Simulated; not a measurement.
# TlO4, PBE: a self-consistent calculation at fixed positions

Program: an electronic-structure code (development build), plane waves with its own PAW datasets. The cell is a known structure type with other elements put in, then strained and with its atoms displaced. It was generated, and needn't be a real material.

## Input

Lengths are in Å, energies in eV and positions fractional. Keys for the starting density, mixing and convergence are left out.

```yaml
crystal:
  lattice:
    - [0.08026, 3.934724, 0.004663]
    - [3.874868, 0.08026, 0.000882]
    - [1.976701, 2.002927, -3.800151]
  atoms:
    - { symbol: Tl, position: [0.009708, 0.971749, 0.995845] }
    - { symbol: O, position: [0.248003, 0.251359, 0.525043] }
    - { symbol: O, position: [0.810874, 0.818715, 0.45078] }
    - { symbol: O, position: [0.499286, 0.019089, 0.002994] }
    - { symbol: O, position: [0.012829, 0.56203, 0.994842] }
kpoints:
  mp_grid: { grid: [5, 5, 5], shift: [0.5, 0.0, 0.0] }
magnetization:
  spin_polarized: false
scf:
  occupations: { method: fermi_dirac }
  lower_state_search: "off"
hamiltonian:
  pseudopotentials: { kind: paw }
  xc: pbe
basis:
  ecutwfc: 420
```

## Result

- Free energy: -13691.1484 eV per cell, -2738.2297 eV per atom (its zero depends on the PAW datasets)
- Energy extrapolated to zero smearing: -13691.0358 eV per cell
- Valence electrons: 37
- k-points at the start of the run: 63
- Spin: not polarised

Electrons near each atom are the smooth valence density's integral over a sphere (radii in Å: Tl 1.40, O 0.95). The spheres may overlap, only waves up to 11 Å⁻¹ are summed, and the values aren't ionic charges.

| Atom | Electrons |
|---|---|
| Tl 1 | 13.72 |
| O 2 | 5.49 |
| O 3 | 5.53 |
| O 4 | 5.57 |
| O 5 | 5.92 |

Long-wave Fourier components of the smooth valence density, as its integral over the cell times exp(-iG·r), in electrons:

| h k l | d, Å | Re | Im |
|---|---|---|---|
| 0 0 1 | 3.803 | 8.54 | -0.44 |
| 1 0 0 | 3.496 | 9.44 | -1.22 |
| 1 0 1 | 3.490 | 7.96 | -0.47 |
| 0 1 0 | 3.451 | 9.64 | 2.15 |
| 0 1 1 | 3.450 | 7.82 | 2.51 |
| 1 1 1 | 2.818 | 5.85 | 0.64 |
| 1 -1 0 | 2.704 | 5.82 | -2.90 |
| 1 1 0 | 2.266 | -7.62 | 5.02 |
| 1 1 2 | 2.262 | -8.59 | 4.43 |
| 1 -1 -1 | 2.205 | -8.69 | -2.34 |
| 1 -1 1 | 2.202 | -8.49 | -3.17 |
| 1 0 -1 | 2.133 | 1.60 | -0.11 |
| 1 0 2 | 2.128 | 2.52 | 0.08 |
| 0 1 -1 | 2.122 | 1.71 | 2.54 |

This state isn't known to be the ground state.
